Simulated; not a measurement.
# V2O4, a composed functional: a self-consistent calculation at fixed positions

Program: an electronic-structure code (development build), plane waves with its own PAW datasets. The cell is a known structure type with other elements put in, at an estimated volume. It was generated, and needn't be a real material.

## Input

Lengths are in Å, energies in eV and positions fractional. Keys for the starting density, mixing and convergence are left out.

```yaml
crystal:
  lattice:
    - [4.323562, 0.0, 0.0]
    - [0.0, 4.323562, 0.0]
    - [0.0, 0.0, 2.854318]
  atoms:
    - { symbol: V, position: [0.0, 0.0, 0.0], spin: 2.0 }
    - { symbol: V, position: [0.5, 0.5, 0.5], spin: 2.0 }
    - { symbol: O, position: [0.303, 0.303, 0.0] }
    - { symbol: O, position: [0.197, 0.803, 0.5] }
    - { symbol: O, position: [0.697, 0.697, 0.0] }
    - { symbol: O, position: [0.803, 0.197, 0.5] }
kpoints:
  mp_grid: { grid: [4, 4, 6], shift: [0, 0, 0] }
magnetization:
  spin_polarized: true
scf:
  occupations: { method: fermi_dirac }
hamiltonian:
  pseudopotentials: { kind: paw }
  xc:
    exchange: pbe
    correlation: pbe
    exx: { coeff: 0.497, omega: 0.264 }
basis:
  ecutwfc: 420
```

## Result

- Free energy: -8094.2983 eV per cell, -1349.0497 eV per atom (its zero depends on the PAW datasets)
- Energy extrapolated to zero smearing: -8094.2983 eV per cell
- Valence electrons: 50
- k-points at the start of the run: 24
- Spin: collinear
- Total spin moment of the cell: about 2.0 μB

Electrons near each atom are the smooth valence density's integral over a sphere (radii in Å: V 1.40, O 0.95). The spheres may overlap, only waves up to 11 Å⁻¹ are summed, and the values aren't ionic charges. The spin moments are the program's own, from other spheres that don't overlap.

| Atom | Electrons | Spin moment, μB |
|---|---|---|
| V 1 | 13.97 | 0.81 |
| V 2 | 13.97 | 0.81 |
| O 3 | 5.95 | -0.01 |
| O 4 | 5.95 | -0.01 |
| O 5 | 5.95 | -0.01 |
| O 6 | 5.95 | -0.01 |

Long-wave Fourier components of the smooth valence density, as its integral over the cell times exp(-iG·r), in electrons:

| h k l | d, Å | Re | Im |
|---|---|---|---|
| 1 1 0 | 3.057 | 18.3 | 0.00 |
| 1 -1 0 | 3.057 | 18.3 | 0.00 |
| 0 1 1 | 2.382 | 8.38 | 0.00 |
| 0 1 -1 | 2.382 | 8.38 | 0.00 |
| 1 0 1 | 2.382 | 8.38 | 0.00 |
| 1 0 -1 | 2.382 | 8.38 | 0.00 |
| 0 2 0 | 2.162 | 1.55 | 0.00 |
| 2 0 0 | 2.162 | 1.55 | 0.00 |
| 1 1 1 | 2.086 | -11.6 | 0.00 |
| 1 1 -1 | 2.086 | -11.6 | 0.00 |
| 1 -1 1 | 2.086 | 11.6 | 0.00 |
| 1 -1 -1 | 2.086 | 11.6 | 0.00 |
| 1 2 0 | 1.934 | 7.06 | 0.00 |
| 1 -2 0 | 1.934 | -7.06 | 0.00 |

This state isn't known to be the ground state.
